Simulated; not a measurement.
# AlSe3Lu, PBE: a self-consistent calculation at fixed positions

Program: an electronic-structure code (development build), plane waves with its own PAW datasets. The cell is a crystal's, with a point defect. It was generated, and needn't be a real material.

## Input

Lengths are in Å, energies in eV and positions fractional. Keys for the starting density, mixing and convergence are left out.

```yaml
crystal:
  lattice:
    - [4.766563, -0.001752, -0.022839]
    - [-0.001752, 4.74027, -0.004806]
    - [-0.022839, -0.004806, 4.753699]
  atoms:
    - { symbol: Al, position: [0.00384, 0.515515, 0.510079] }
    - { symbol: Se, position: [0.480221, 0.991117, 0.504105] }
    - { symbol: Se, position: [0.465554, 0.553007, 0.007487] }
    - { symbol: Lu, position: [0.988085, 0.037631, 0.980578] }
    - { symbol: Se, position: [0.504821, 0.445735, 0.47689] }
kpoints:
  mp_grid: { grid: [4, 4, 4], shift: [0.5, 0.5, 0.0] }
magnetization:
  spin_polarized: false
scf:
  occupations: { method: fermi_dirac, width: 0.0535 }
hamiltonian:
  pseudopotentials: { kind: paw }
  xc: pbe
basis:
  ecutwfc: 420
```

## Result

- Free energy: -31675.2247 eV per cell, -6335.0449 eV per atom (its zero depends on the PAW datasets)
- Energy extrapolated to zero smearing: -31675.2109 eV per cell
- Valence electrons: 76
- k-points at the start of the run: 32
- Spin: not polarised

Electrons near each atom are the smooth valence density's integral over a sphere (radii in Å: Al 1.40, Se 1.40, Lu 1.40). The spheres may overlap, only waves up to 11 Å⁻¹ are summed, and the values aren't ionic charges.

| Atom | Electrons |
|---|---|
| Al 1 | 2.15 |
| Se 2 | 15.28 |
| Se 3 | 15.19 |
| Lu 4 | 22.64 |
| Se 5 | 15.73 |

Long-wave Fourier components of the smooth valence density, as its integral over the cell times exp(-iG·r), in electrons:

| h k l | d, Å | Re | Im |
|---|---|---|---|
| 1 0 0 | 4.766 | -17.5 | -2.65 |
| 0 0 1 | 4.753 | 5.88 | 0.46 |
| 0 1 0 | 4.740 | 6.73 | -4.05 |
| 1 0 -1 | 3.382 | 29.0 | -4.26 |
| 1 -1 0 | 3.362 | 25.7 | 6.57 |
| 0 1 -1 | 3.360 | 6.24 | -1.77 |
| 1 1 0 | 3.360 | 28.3 | -2.74 |
| 0 1 1 | 3.353 | 6.52 | 7.22 |
| 1 0 1 | 3.350 | 28.5 | 4.11 |
| 1 1 -1 | 2.754 | 26.0 | -4.85 |
| 1 -1 -1 | 2.752 | 26.0 | 14.8 |
| 1 -1 1 | 2.738 | 24.2 | 14.4 |
| 1 1 1 | 2.733 | 27.4 | -5.26 |
| 2 0 0 | 2.383 | 40.9 | 7.73 |

This state isn't known to be the ground state.
